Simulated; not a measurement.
# Sc4Te6Si4, PBE: a self-consistent calculation at fixed positions

Program: an electronic-structure code (development build), plane waves with its own PAW datasets. The cell is a slab in vacuum. It was generated, and needn't be a real material.

## Input

Lengths are in Å, energies in eV and positions fractional. Keys for the starting density, mixing and convergence are left out.

```yaml
crystal:
  lattice:
    - [4.582546, 0.0, 0.0]
    - [-0.001257, -9.844745, 0.0]
    - [0.0, 0.0, 22.97741244]
  atoms:
    - { symbol: Sc, position: [0.058117, 0.162698, 0.47076887] }
    - { symbol: Sc, position: [0.040574, 0.850361, 0.54043958] }
    - { symbol: Sc, position: [0.989502, 0.32623, 0.63483487] }
    - { symbol: Sc, position: [0.007671, 0.697736, 0.4013078] }
    - { symbol: Te, position: [0.45753, 0.44517, 0.41092691] }
    - { symbol: Te, position: [0.474836, 0.577702, 0.60380594] }
    - { symbol: Te, position: [0.445067, 0.091517, 0.56417052] }
    - { symbol: Te, position: [0.512375, 0.937699, 0.44251516] }
    - { symbol: Te, position: [0.061431, 0.02475, 0.36516514] }
    - { symbol: Te, position: [0.016587, 0.524594, 0.51660818] }
    - { symbol: Si, position: [0.586894, 0.150986, 0.38709392] }
    - { symbol: Si, position: [0.51209, 0.810123, 0.62917843] }
    - { symbol: Si, position: [0.472535, 0.32741, 0.54801288] }
    - { symbol: Si, position: [0.592496, 0.678291, 0.48433483] }
kpoints:
  mp_grid: { grid: [4, 2, 1], shift: [0.0, 0.5, 0.0] }
magnetization:
  spin_polarized: false
scf:
  occupations: { method: fermi_dirac }
hamiltonian:
  pseudopotentials: { kind: paw }
  xc: pbe
basis:
  ecutwfc: 420
```

## Result

- Free energy: -52960.3621 eV per cell, -3782.8830 eV per atom (its zero depends on the PAW datasets)
- Energy extrapolated to zero smearing: -52960.1409 eV per cell
- Valence electrons: 156
- k-points at the start of the run: 4
- Spin: not polarised

Electrons near each atom are the smooth valence density's integral over a sphere (radii in Å: Sc 1.40, Te 1.40, Si 1.40). The spheres may overlap, only waves up to 11 Å⁻¹ are summed, and the values aren't ionic charges.

| Atom | Electrons |
|---|---|
| Sc 1 | 9.49 |
| Sc 2 | 9.36 |
| Sc 3 | 9.28 |
| Sc 4 | 9.35 |
| Te 5 | 14.02 |
| Te 6 | 14.20 |
| Te 7 | 14.24 |
| Te 8 | 14.25 |
| Te 9 | 14.24 |
| Te 10 | 14.16 |
| Si 11 | 3.33 |
| Si 12 | 3.12 |
| Si 13 | 3.35 |
| Si 14 | 3.29 |

Long-wave Fourier components of the smooth valence density, as its integral over the cell times exp(-iG·r), in electrons:

| h k l | d, Å | Re | Im |
|---|---|---|---|
| 0 0 1 | 22.977 | -132 | -4.76 |
| 0 0 2 | 11.489 | 73.9 | 6.85 |
| 0 1 0 | 9.845 | 2.64 | 0.23 |
| 0 1 1 | 9.049 | -0.06 | -16.3 |
| 0 1 -1 | 9.049 | -3.36 | 13.3 |
| 0 0 3 | 7.659 | -12.4 | -5.12 |
| 0 1 2 | 7.476 | -2.31 | 22.9 |
| 0 1 -2 | 7.476 | 2.76 | -15.1 |
| 0 1 3 | 6.045 | 1.66 | -15.1 |
| 0 1 -3 | 6.045 | -2.61 | 5.68 |
| 0 0 4 | 5.744 | -26.0 | 0.60 |
| 0 1 4 | 4.962 | 2.35 | -1.01 |
| 0 1 -4 | 4.962 | 3.20 | 5.84 |
| 0 2 0 | 4.922 | 32.1 | -11.0 |

This state isn't known to be the ground state.
